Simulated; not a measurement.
# CsCrGeS7, r2SCAN: a self-consistent calculation at fixed positions

Program: an electronic-structure code (development build), plane waves with its own PAW datasets. The cell is a crystal's, with a point defect. It was generated, and needn't be a real material.

## Input

Lengths are in Å, energies in eV and positions fractional. Keys for the starting density, mixing and convergence are left out.

```yaml
crystal:
  lattice:
    - [4.442941, 4.918769, -0.07948]
    - [4.222827, -4.720777, -0.082799]
    - [1.024163, 0.018184, -6.616963]
  atoms:
    - { symbol: Cs, position: [0.884238, 0.099601, 0.003179] }
    - { symbol: Cr, position: [0.500122, 0.516036, 0.505413] }
    - { symbol: Ge, position: [0.951414, 0.660629, 0.575836] }
    - { symbol: S, position: [0.685158, 0.647053, 0.749488] }
    - { symbol: S, position: [0.356736, 0.303362, 0.251195] }
    - { symbol: S, position: [0.838791, 0.532721, 0.318599] }
    - { symbol: S, position: [0.467546, 0.148888, 0.68179] }
    - { symbol: S, position: [0.173806, 0.540934, 0.712946] }
    - { symbol: S, position: [0.452025, 0.810133, 0.276044] }
    - { symbol: S, position: [0.013048, 0.986857, 0.494677] }
kpoints:
  mp_grid: { grid: [3, 3, 3], shift: [0.0, 0.5, 0.5] }
magnetization:
  spin_polarized: false
scf:
  occupations: { method: fermi_dirac }
  lower_state_search: "off"
hamiltonian:
  pseudopotentials: { kind: paw }
  xc: r2scan
basis:
  ecutwfc: 500
```

## Result

- Free energy: -19710.9300 eV per cell, -1971.0930 eV per atom (its zero depends on the PAW datasets)
- Energy extrapolated to zero smearing: -19710.7667 eV per cell
- Valence electrons: 79
- k-points at the start of the run: 14
- Spin: not polarised

Electrons near each atom are the smooth valence density's integral over a sphere (radii in Å: Cs 1.40, Cr 1.40, Ge 1.40, S 1.32). The spheres may overlap, only waves up to 11 Å⁻¹ are summed, and the values aren't ionic charges.

| Atom | Electrons |
|---|---|
| Cs 1 | 6.69 |
| Cr 2 | 13.31 |
| Ge 3 | 14.31 |
| S 4 | 5.55 |
| S 5 | 4.89 |
| S 6 | 5.33 |
| S 7 | 4.94 |
| S 8 | 5.52 |
| S 9 | 5.00 |
| S 10 | 5.29 |

Long-wave Fourier components of the smooth valence density, as its integral over the cell times exp(-iG·r), in electrons:

| h k l | d, Å | Re | Im |
|---|---|---|---|
| 0 0 1 | 6.597 | -28.3 | 5.87 |
| 1 0 0 | 6.535 | -0.22 | 5.90 |
| 0 1 0 | 6.248 | -18.2 | 10.5 |
| 1 0 1 | 4.977 | 0.40 | 6.48 |
| 0 1 1 | 4.854 | 13.5 | -17.6 |
| 1 -1 0 | 4.816 | 13.3 | -9.21 |
| 1 0 -1 | 4.368 | 4.37 | -4.79 |
| 0 1 -1 | 4.274 | 22.7 | -8.73 |
| 1 1 0 | 4.266 | 0.48 | 6.27 |
| 1 1 1 | 3.900 | -8.59 | -9.11 |
| 1 -1 -1 | 3.893 | -13.3 | 16.3 |
| 1 -1 1 | 3.886 | -4.19 | 13.7 |
| 1 1 -1 | 3.331 | 6.98 | -0.76 |
| 0 0 2 | 3.298 | 6.84 | -9.22 |

This state isn't known to be the ground state.
